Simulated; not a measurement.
# Ba2S6Ta2, r2SCAN: a self-consistent calculation at fixed positions

Program: an electronic-structure code (development build), plane waves with its own PAW datasets. The cell is strained, with displaced atoms. It was generated, and needn't be a real material.

## Input

Lengths are in Å, energies in eV and positions fractional. Keys for the starting density, mixing and convergence are left out.

```yaml
crystal:
  lattice:
    - [6.920167, -0.088244, 0.025755]
    - [-3.536505, 6.070406, 0.018213]
    - [0.021609, 0.030122, 5.824256]
  atoms:
    - { symbol: Ba, position: [0.333755, 0.661502, 0.745575] }
    - { symbol: Ba, position: [0.672124, 0.341195, 0.258567] }
    - { symbol: S, position: [0.160463, 0.334425, 0.26342] }
    - { symbol: S, position: [0.824128, 0.156605, 0.757108] }
    - { symbol: S, position: [0.661373, 0.824737, 0.246907] }
    - { symbol: S, position: [0.821317, 0.655774, 0.757008] }
    - { symbol: S, position: [0.169728, 0.836487, 0.246532] }
    - { symbol: S, position: [0.334508, 0.169715, 0.747779] }
    - { symbol: Ta, position: [0.002452, 0.004981, 0.998504] }
    - { symbol: Ta, position: [0.002654, 0.995529, 0.50152] }
kpoints:
  mp_grid: { grid: [3, 3, 3], shift: [0.0, 0.5, 0.0] }
magnetization:
  spin_polarized: false
scf:
  occupations: { method: gaussian, width: 0.0119 }
  lower_state_search: "off"
hamiltonian:
  pseudopotentials: { kind: paw }
  xc: r2scan
basis:
  ecutwfc: 500
```

## Result

- Free energy: -37269.9176 eV per cell, -3726.9918 eV per atom (its zero depends on the PAW datasets)
- Energy extrapolated to zero smearing: -37269.9176 eV per cell
- Valence electrons: 82
- k-points at the start of the run: 14
- Spin: not polarised

Electrons near each atom are the smooth valence density's integral over a sphere (radii in Å: Ba 1.40, S 1.32, Ta 1.40). The spheres may overlap, only waves up to 11 Å⁻¹ are summed, and the values aren't ionic charges.

| Atom | Electrons |
|---|---|
| Ba 1 | 7.27 |
| Ba 2 | 7.27 |
| S 3 | 5.46 |
| S 4 | 5.46 |
| S 5 | 5.45 |
| S 6 | 5.43 |
| S 7 | 5.46 |
| S 8 | 5.49 |
| Ta 9 | 11.26 |
| Ta 10 | 11.25 |

Long-wave Fourier components of the smooth valence density, as its integral over the cell times exp(-iG·r), in electrons:

| h k l | d, Å | Re | Im |
|---|---|---|---|
| 1 -1 0 | 6.067 | 19.4 | -0.10 |
| 0 1 0 | 6.025 | 18.3 | 0.09 |
| 1 0 0 | 5.935 | 18.5 | 0.13 |
| 0 0 1 | 5.824 | -0.43 | 0.20 |
| 0 1 1 | 4.209 | -1.48 | 0.38 |
| 1 -1 1 | 4.204 | -2.44 | 0.84 |
| 1 -1 -1 | 4.198 | 2.49 | -0.04 |
| 1 0 1 | 4.181 | 2.32 | 0.11 |
| 0 1 -1 | 4.165 | 2.37 | -0.21 |
| 1 0 -1 | 4.133 | -1.84 | 0.97 |
| 1 -2 0 | 3.513 | 17.2 | -0.16 |
| 2 -1 0 | 3.459 | 16.9 | -0.34 |
| 1 1 0 | 3.436 | 16.8 | -1.03 |
| 2 -2 0 | 3.033 | 1.25 | -0.43 |

This state isn't known to be the ground state.
